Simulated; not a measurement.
# Rh3B2Er, PBE: a self-consistent calculation at fixed positions

Program: an electronic-structure code (development build), plane waves with its own PAW datasets. The cell matches entry 1510671 of the Crystallography Open Database, at 1.032 times its volume per atom.

## Input

Lengths are in Å, energies in eV and positions fractional. Keys for the starting density, mixing and convergence are left out.

```yaml
crystal:
  lattice:
    - [2.70678406, 4.69074494, 0.0]
    - [2.70678406, -4.69074494, 0.0]
    - [0.04912145, 0.0, -3.13419123]
  atoms:
    - { symbol: Rh, position: [0.5, 0.0, 0.5] }
    - { symbol: Rh, position: [0.0, 0.5, 0.5] }
    - { symbol: B, position: [0.336, 0.664, 0.0] }
    - { symbol: B, position: [0.664, 0.336, 0.0] }
    - { symbol: Er, position: [0.0, 0.0, 0.0] }
    - { symbol: Rh, position: [0.5, 0.5, 0.5] }
kpoints:
  mp_grid: { grid: [4, 4, 6], shift: [0.5, 0.5, 0.5] }
magnetization:
  spin_polarized: true
scf:
  occupations: { method: fermi_dirac }
hamiltonian:
  pseudopotentials: { kind: paw }
  xc: pbe
basis:
  ecutwfc: 420
```

## Result

- Free energy: -31611.8275 eV per cell, -5268.6379 eV per atom (its zero depends on the PAW datasets)
- Energy extrapolated to zero smearing: -31611.7415 eV per cell
- Valence electrons: 79
- k-points at the start of the run: 30
- Spin: collinear
- Total spin moment of the cell: about 2.6 μB

Electrons near each atom are the smooth valence density's integral over a sphere (radii in Å: Rh 1.40, B 1.15, Er 1.40). The spheres may overlap, only waves up to 11 Å⁻¹ are summed, and the values aren't ionic charges. The spin moments are the program's own, from other spheres that don't overlap.

| Atom | Electrons | Spin moment, μB |
|---|---|---|
| Rh 1 | 16.61 | 0.01 |
| Rh 2 | 16.61 | 0.01 |
| B 3 | 2.98 | 0.00 |
| B 4 | 2.98 | 0.00 |
| Er 5 | 19.97 | 2.61 |
| Rh 6 | 16.65 | 0.01 |

Long-wave Fourier components of the smooth valence density, as its integral over the cell times exp(-iG·r), in electrons:

| h k l | d, Å | Re | Im |
|---|---|---|---|
| 1 -1 0 | 4.691 | 2.09 | 0.00 |
| 0 1 0 | 4.689 | 1.90 | 0.00 |
| 1 0 0 | 4.689 | 1.90 | 0.00 |
| 0 0 1 | 3.134 | -15.5 | 0.00 |
| 1 -2 0 | 2.708 | 5.79 | 0.00 |
| 2 -1 0 | 2.708 | 5.79 | 0.00 |
| 1 1 0 | 2.707 | 5.78 | 0.00 |
| 0 1 1 | 2.622 | 21.5 | 0.00 |
| 1 0 1 | 2.622 | 21.5 | 0.00 |
| 1 -1 1 | 2.606 | 21.5 | 0.00 |
| 1 -1 -1 | 2.606 | 21.5 | 0.00 |
| 0 1 -1 | 2.589 | 21.3 | 0.00 |
| 1 0 -1 | 2.589 | 21.3 | 0.00 |
| 2 -2 0 | 2.345 | 35.9 | 0.00 |

This state isn't known to be the ground state. An open f shell has many self-consistent states, and a run often ends in a higher one.
